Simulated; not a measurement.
# Cd6P4, r2SCAN: a self-consistent calculation at fixed positions

Program: an electronic-structure code (development build), plane waves with its own PAW datasets. The cell is disordered. It was generated, and needn't be a real material.

## Input

Lengths are in Å, energies in eV and positions fractional. Keys for the starting density, mixing and convergence are left out.

```yaml
crystal:
  lattice:
    - [5.780783, 0.467302, 0.318812]
    - [-0.822522, 5.611012, 0.341455]
    - [0.215597, -0.179417, 7.170554]
  atoms:
    - { symbol: Cd, position: [0.22264, 0.404378, 0.723454] }
    - { symbol: Cd, position: [0.154842, 0.983996, 0.478318] }
    - { symbol: Cd, position: [0.689798, 0.709935, 0.652065] }
    - { symbol: Cd, position: [0.850956, 0.966472, 0.164767] }
    - { symbol: Cd, position: [0.050942, 0.453363, 0.255771] }
    - { symbol: Cd, position: [0.640496, 0.214475, 0.502005] }
    - { symbol: P, position: [0.077313, 0.830406, 0.846242] }
    - { symbol: P, position: [0.509076, 0.345311, 0.091958] }
    - { symbol: P, position: [0.470848, 0.932995, 0.956933] }
    - { symbol: P, position: [0.472585, 0.684795, 0.316615] }
kpoints:
  mp_grid: { grid: [3, 3, 3], shift: [0.5, 0.0, 0.5] }
magnetization:
  spin_polarized: false
scf:
  occupations: { method: fermi_dirac, width: 0.0123 }
  lower_state_search: "off"
hamiltonian:
  pseudopotentials: { kind: paw }
  xc: r2scan
basis:
  ecutwfc: 500
```

## Result

- Free energy: -52642.3196 eV per cell, -5264.2320 eV per atom (its zero depends on the PAW datasets)
- Energy extrapolated to zero smearing: -52642.3183 eV per cell
- Valence electrons: 140
- k-points at the start of the run: 14
- Spin: not polarised

Electrons near each atom are the smooth valence density's integral over a sphere (radii in Å: Cd 1.40, P 1.39). The spheres may overlap, only waves up to 11 Å⁻¹ are summed, and the values aren't ionic charges.

| Atom | Electrons |
|---|---|
| Cd 1 | 18.59 |
| Cd 2 | 18.69 |
| Cd 3 | 18.67 |
| Cd 4 | 18.70 |
| Cd 5 | 18.61 |
| Cd 6 | 18.65 |
| P 7 | 4.29 |
| P 8 | 4.16 |
| P 9 | 4.17 |
| P 10 | 4.25 |

Long-wave Fourier components of the smooth valence density, as its integral over the cell times exp(-iG·r), in electrons:

| h k l | d, Å | Re | Im |
|---|---|---|---|
| 0 0 1 | 7.147 | -33.4 | -4.85 |
| 1 0 0 | 5.777 | 14.5 | 3.85 |
| 0 1 0 | 5.667 | 4.49 | -4.57 |
| 1 0 1 | 4.691 | 14.8 | -21.1 |
| 0 1 1 | 4.521 | -10.5 | -4.71 |
| 0 1 -1 | 4.364 | 2.67 | 20.9 |
| 1 0 -1 | 4.317 | -2.57 | 21.9 |
| 1 -1 0 | 4.182 | 14.2 | 13.1 |
| 1 1 0 | 3.921 | -9.79 | 16.8 |
| 1 -1 1 | 3.665 | 4.86 | 35.7 |
| 0 0 2 | 3.573 | -11.2 | -24.1 |
| 1 1 1 | 3.564 | -0.83 | -0.87 |
| 1 -1 -1 | 3.556 | -1.86 | -0.38 |
| 1 1 -1 | 3.324 | -11.4 | 23.0 |

This state isn't known to be the ground state.
